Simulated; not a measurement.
# O6NiMoSr2, RPBE: a self-consistent calculation at fixed positions

Program: an electronic-structure code (development build), plane waves with its own PAW datasets. The cell matches entry 4031530 of the Crystallography Open Database, at 1.042 times its volume per atom.

## Input

Lengths are in Å, energies in eV and positions fractional. Keys for the starting density, mixing and convergence are left out.

```yaml
crystal:
  lattice:
    - [-2.81272219, 2.81272219, 4.00186698]
    - [2.81272219, -2.81272219, 4.00186698]
    - [2.81272219, 2.81272219, -4.00186698]
  atoms:
    - { symbol: O, position: [0.2426, 0.2426, 0.0] }
    - { symbol: O, position: [0.7574, 0.7574, 0.0] }
    - { symbol: Ni, position: [0.5, 0.5, 0.0] }
    - { symbol: Mo, position: [0.0, 0.0, 0.0] }
    - { symbol: Sr, position: [0.75, 0.25, 0.5] }
    - { symbol: Sr, position: [0.25, 0.75, 0.5] }
    - { symbol: O, position: [0.2187, 0.2689, 0.4876] }
    - { symbol: O, position: [0.2689, 0.7813, 0.0502] }
    - { symbol: O, position: [0.7813, 0.7311, 0.5124] }
    - { symbol: O, position: [0.7311, 0.2187, 0.9498] }
kpoints:
  mp_grid: { grid: [4, 4, 5], shift: [0.0, 0.0, 0.5] }
magnetization:
  spin_polarized: false
scf:
  occupations: { method: gaussian, width: 0.0405 }
  lower_state_search: "off"
hamiltonian:
  pseudopotentials: { kind: paw }
  xc: rpbe
basis:
  ecutwfc: 420
```

## Result

- Free energy: -21331.1554 eV per cell, -2133.1155 eV per atom (its zero depends on the PAW datasets)
- Energy extrapolated to zero smearing: -21331.1532 eV per cell
- Valence electrons: 88
- k-points at the start of the run: 42
- Spin: not polarised

Electrons near each atom are the smooth valence density's integral over a sphere (radii in Å: O 0.95, Ni 1.38, Mo 1.40, Sr 1.40). The spheres may overlap, only waves up to 11 Å⁻¹ are summed, and the values aren't ionic charges.

| Atom | Electrons |
|---|---|
| O 1 | 5.71 |
| O 2 | 5.71 |
| Ni 3 | 17.73 |
| Mo 4 | 13.54 |
| Sr 5 | 8.02 |
| Sr 6 | 8.02 |
| O 7 | 5.70 |
| O 8 | 5.70 |
| O 9 | 5.70 |
| O 10 | 5.70 |

Long-wave Fourier components of the smooth valence density, as its integral over the cell times exp(-iG·r), in electrons:

| h k l | d, Å | Re | Im |
|---|---|---|---|
| 0 1 0 | 4.602 | -3.98 | 0.00 |
| 0 1 -1 | 4.602 | -3.98 | 0.00 |
| 1 0 0 | 4.602 | -3.98 | 0.00 |
| 1 0 -1 | 4.602 | -3.98 | 0.00 |
| 1 1 -1 | 4.002 | 22.7 | 0.00 |
| 0 0 1 | 3.978 | 22.1 | 0.00 |
| 1 -1 0 | 3.978 | 22.1 | 0.00 |
| 0 2 -1 | 2.821 | 19.7 | 0.00 |
| 1 1 0 | 2.821 | 19.7 | 0.00 |
| 1 1 -2 | 2.821 | 19.7 | 0.00 |
| 2 0 -1 | 2.821 | 19.7 | 0.00 |
| 1 -1 1 | 2.813 | 20.9 | 0.00 |
| 1 -1 -1 | 2.813 | 20.9 | 0.00 |
| 1 2 -2 | 2.411 | -6.69 | 0.00 |

This state isn't known to be the ground state.
